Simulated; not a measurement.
# Cl10Li2Tm4, PBE: a self-consistent calculation at fixed positions

Program: an electronic-structure code (development build), plane waves with its own PAW datasets. The cell is strained, with displaced atoms. It was generated, and needn't be a real material.

## Input

Lengths are in Å, energies in eV and positions fractional. Keys for the starting density, mixing and convergence are left out.

```yaml
crystal:
  lattice:
    - [-0.12636, 6.490951, -0.103757]
    - [7.840303, -3.393921, 0.054799]
    - [0.699526, 0.100072, -7.445006]
  atoms:
    - { symbol: Cl, position: [0.326897, 0.423419, 0.667722] }
    - { symbol: Cl, position: [0.856216, 0.553641, 0.786323] }
    - { symbol: Cl, position: [0.697349, 0.56165, 0.326884] }
    - { symbol: Cl, position: [0.143799, 0.417372, 0.191867] }
    - { symbol: Cl, position: [0.529318, 0.767373, 0.922036] }
    - { symbol: Cl, position: [0.682241, 0.19025, 0.606927] }
    - { symbol: Cl, position: [0.445227, 0.159617, 0.092091] }
    - { symbol: Cl, position: [0.343805, 0.812574, 0.395541] }
    - { symbol: Cl, position: [0.105662, 0.047524, 0.72461] }
    - { symbol: Cl, position: [0.928702, 0.978254, 0.233803] }
    - { symbol: Li, position: [0.496909, 0.52665, 0.006032] }
    - { symbol: Li, position: [0.03329, 0.525729, 0.488594] }
    - { symbol: Tm, position: [0.722968, 0.803629, 0.592518] }
    - { symbol: Tm, position: [0.852593, 0.146887, 0.957494] }
    - { symbol: Tm, position: [0.297118, 0.244179, 0.41025] }
    - { symbol: Tm, position: [0.123367, 0.777697, 0.09557] }
kpoints:
  mp_grid: { grid: [3, 3, 3], shift: [0.5, 0.0, 0.5] }
magnetization:
  spin_polarized: false
scf:
  occupations: { method: fermi_dirac }
  lower_state_search: "off"
hamiltonian:
  pseudopotentials: { kind: paw }
  xc: pbe
basis:
  ecutwfc: 420
```

## Result

- Free energy: -62882.1501 eV per cell, -3930.1344 eV per atom (its zero depends on the PAW datasets)
- Energy extrapolated to zero smearing: -62881.4368 eV per cell
- Valence electrons: 168
- k-points at the start of the run: 14
- Spin: not polarised

Electrons near each atom are the smooth valence density's integral over a sphere (radii in Å: Cl 1.28, Li 1.40, Tm 1.40). The spheres may overlap, only waves up to 11 Å⁻¹ are summed, and the values aren't ionic charges.

| Atom | Electrons |
|---|---|
| Cl 1 | 6.30 |
| Cl 2 | 6.22 |
| Cl 3 | 6.25 |
| Cl 4 | 6.29 |
| Cl 5 | 6.33 |
| Cl 6 | 6.21 |
| Cl 7 | 6.25 |
| Cl 8 | 6.26 |
| Cl 9 | 6.28 |
| Cl 10 | 6.32 |
| Li 11 | 3.01 |
| Li 12 | 2.57 |
| Tm 13 | 20.83 |
| Tm 14 | 20.84 |
| Tm 15 | 20.95 |
| Tm 16 | 20.84 |

Long-wave Fourier components of the smooth valence density, as its integral over the cell times exp(-iG·r), in electrons:

| h k l | d, Å | Re | Im |
|---|---|---|---|
| 0 1 0 | 7.738 | 17.3 | 1.91 |
| 0 0 1 | 7.442 | 0.33 | -6.54 |
| 1 -1 0 | 6.071 | 24.4 | 6.40 |
| 1 0 0 | 5.895 | 12.6 | 0.90 |
| 0 1 1 | 5.636 | 7.67 | 5.72 |
| 0 1 -1 | 5.129 | 11.8 | 0.41 |
| 1 0 1 | 4.773 | -8.56 | -0.78 |
| 1 -1 -1 | 4.722 | -16.3 | -0.88 |
| 1 -1 1 | 4.687 | -55.2 | 8.44 |
| 1 0 -1 | 4.483 | 56.4 | 6.91 |
| 1 -2 0 | 4.121 | -8.85 | 17.9 |
| 1 1 0 | 3.958 | -3.48 | 14.5 |
| 0 2 0 | 3.869 | -42.5 | -5.56 |
| 0 0 2 | 3.721 | 25.2 | -11.7 |

This state isn't known to be the ground state.
